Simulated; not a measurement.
# NiW2H, a composed functional: a self-consistent calculation at fixed positions

Program: an electronic-structure code (development build), plane waves with its own PAW datasets. The cell is a known structure type with other elements put in, at an estimated volume. It was generated, and needn't be a real material.

## Input

Lengths are in Å, energies in eV and positions fractional. Keys for the starting density, mixing and convergence are left out.

```yaml
crystal:
  lattice:
    - [3.336236, 0.0, 0.0]
    - [-1.668118, 2.889267, 0.0]
    - [-1.668118, 0.963085, 5.129366]
  atoms:
    - { symbol: Ni, position: [0.0, 0.0, 0.0] }
    - { symbol: W, position: [0.4051, 0.5949, 0.2153] }
    - { symbol: W, position: [0.5949, 0.4051, 0.7847] }
    - { symbol: H, position: [0.5, 0.5, 0.5] }
kpoints:
  mp_grid: { grid: [4, 4, 2], shift: [0, 0, 0] }
magnetization:
  spin_polarized: false
scf:
  occupations: { method: fermi_dirac }
hamiltonian:
  pseudopotentials: { kind: paw }
  xc: { exchange: pbe, correlation: pbe, exx: { coeff: 0.372 } }
basis:
  ecutwfc: 420
```

## Result

The hybrid ran on the mesh above. Its free energy and density were then corrected to a 6×6×4 mesh, by adding the change that a PBE run showed between the two meshes.

- Free energy: -26610.1482 eV per cell, -6652.5370 eV per atom (its zero depends on the PAW datasets)
- Valence electrons: 47
- k-points at the start of the run: 14
- Spin: not polarised

Electrons near each atom are the smooth valence density's integral over a sphere (radii in Å: Ni 1.38, W 1.40, H 0.66). The spheres may overlap, only waves up to 11 Å⁻¹ are summed, and the values aren't ionic charges.

| Atom | Electrons |
|---|---|
| Ni 1 | 19.87 |
| W 2 | 12.92 |
| W 3 | 12.92 |
| H 4 | 1.14 |

Long-wave Fourier components of the smooth valence density, as its integral over the cell times exp(-iG·r), in electrons:

| h k l | d, Å | Re | Im |
|---|---|---|---|
| 0 0 1 | 5.129 | 20.1 | 0.00 |
| 0 1 0 | 2.840 | 1.40 | 0.00 |
| 1 0 0 | 2.840 | 1.40 | 0.00 |
| 1 -1 -1 | 2.840 | 1.42 | 0.00 |
| 0 1 1 | 2.705 | 18.3 | 0.00 |
| 1 0 -1 | 2.705 | 18.3 | 0.00 |
| 1 -1 0 | 2.705 | 18.3 | 0.00 |
| 0 0 2 | 2.565 | 2.74 | 0.00 |
| 0 1 -1 | 2.310 | 4.93 | 0.00 |
| 1 0 1 | 2.310 | 4.93 | 0.00 |
| 1 -1 -2 | 2.310 | 4.94 | 0.00 |
| 0 1 2 | 2.107 | 18.8 | 0.00 |
| 1 0 -2 | 2.107 | 18.8 | 0.00 |
| 1 -1 1 | 2.107 | 18.7 | 0.00 |

This state isn't known to be the ground state.
